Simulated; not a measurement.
# Ag3BO3, r2SCANh: a self-consistent calculation at fixed positions

Program: an electronic-structure code (development build), plane waves with its own PAW datasets. The cell is strained, with displaced atoms. It was generated, and needn't be a real material.

## Input

Lengths are in Å, energies in eV and positions fractional. Keys for the starting density, mixing and convergence are left out.

```yaml
crystal:
  lattice:
    - [5.018396, 2.863532, 1.133918]
    - [-4.998104, 2.828416, 1.133835]
    - [-0.020264, -5.68279, 1.110716]
  atoms:
    - { symbol: Ag, position: [0.499659, 0.487993, 0.990016] }
    - { symbol: Ag, position: [0.997948, 0.499695, 0.492698] }
    - { symbol: Ag, position: [0.497537, 0.003122, 0.498944] }
    - { symbol: B, position: [0.994374, 0.993872, 0.991938] }
    - { symbol: O, position: [0.866435, 0.137266, 0.004759] }
    - { symbol: O, position: [0.005608, 0.861867, 0.139461] }
    - { symbol: O, position: [0.138963, 0.008527, 0.86428] }
kpoints:
  mp_grid: { grid: [3, 3, 4], shift: [0, 0, 0] }
magnetization:
  spin_polarized: false
scf:
  occupations: { method: gaussian, width: 0.1864 }
hamiltonian:
  pseudopotentials: { kind: paw }
  xc: r2scanh
basis:
  ecutwfc: 500
```

## Result

The hybrid ran on the mesh above. Its free energy and density were then corrected to a 6×6×6 mesh, by adding the change that an r2SCAN run showed between the two meshes.

- Free energy: -24671.7940 eV per cell, -3524.5420 eV per atom (its zero depends on the PAW datasets)
- Valence electrons: 78
- k-points at the start of the run: 19
- Spin: not polarised

Electrons near each atom are the smooth valence density's integral over a sphere (radii in Å: Ag 1.40, B 1.15, O 0.95). The spheres may overlap, only waves up to 11 Å⁻¹ are summed, and the values aren't ionic charges.

| Atom | Electrons |
|---|---|
| Ag 1 | 18.07 |
| Ag 2 | 18.01 |
| Ag 3 | 18.03 |
| B 4 | 5.49 |
| O 5 | 5.89 |
| O 6 | 5.89 |
| O 7 | 5.91 |

Long-wave Fourier components of the smooth valence density, as its integral over the cell times exp(-iG·r), in electrons:

| h k l | d, Å | Re | Im |
|---|---|---|---|
| 1 -1 0 | 5.008 | -7.70 | -4.80 |
| 1 0 -1 | 4.960 | -7.70 | 4.46 |
| 0 1 -1 | 4.930 | -7.96 | -3.47 |
| 1 0 0 | 3.151 | -1.08 | -0.29 |
| 0 1 0 | 3.148 | -1.11 | -1.46 |
| 0 0 1 | 3.135 | -1.15 | -0.02 |
| 2 -1 -1 | 2.888 | -14.1 | 0.45 |
| 1 -2 1 | 2.870 | -14.3 | 1.95 |
| 1 1 -2 | 2.843 | -14.3 | 0.86 |
| 1 -1 -1 | 2.660 | 38.5 | -1.82 |
| 1 1 -1 | 2.655 | 38.2 | -0.22 |
| 1 -1 1 | 2.654 | 38.4 | 1.26 |
| 2 -2 0 | 2.504 | 28.5 | -9.37 |
| 2 0 -2 | 2.480 | 28.4 | 7.06 |

This state isn't known to be the ground state.
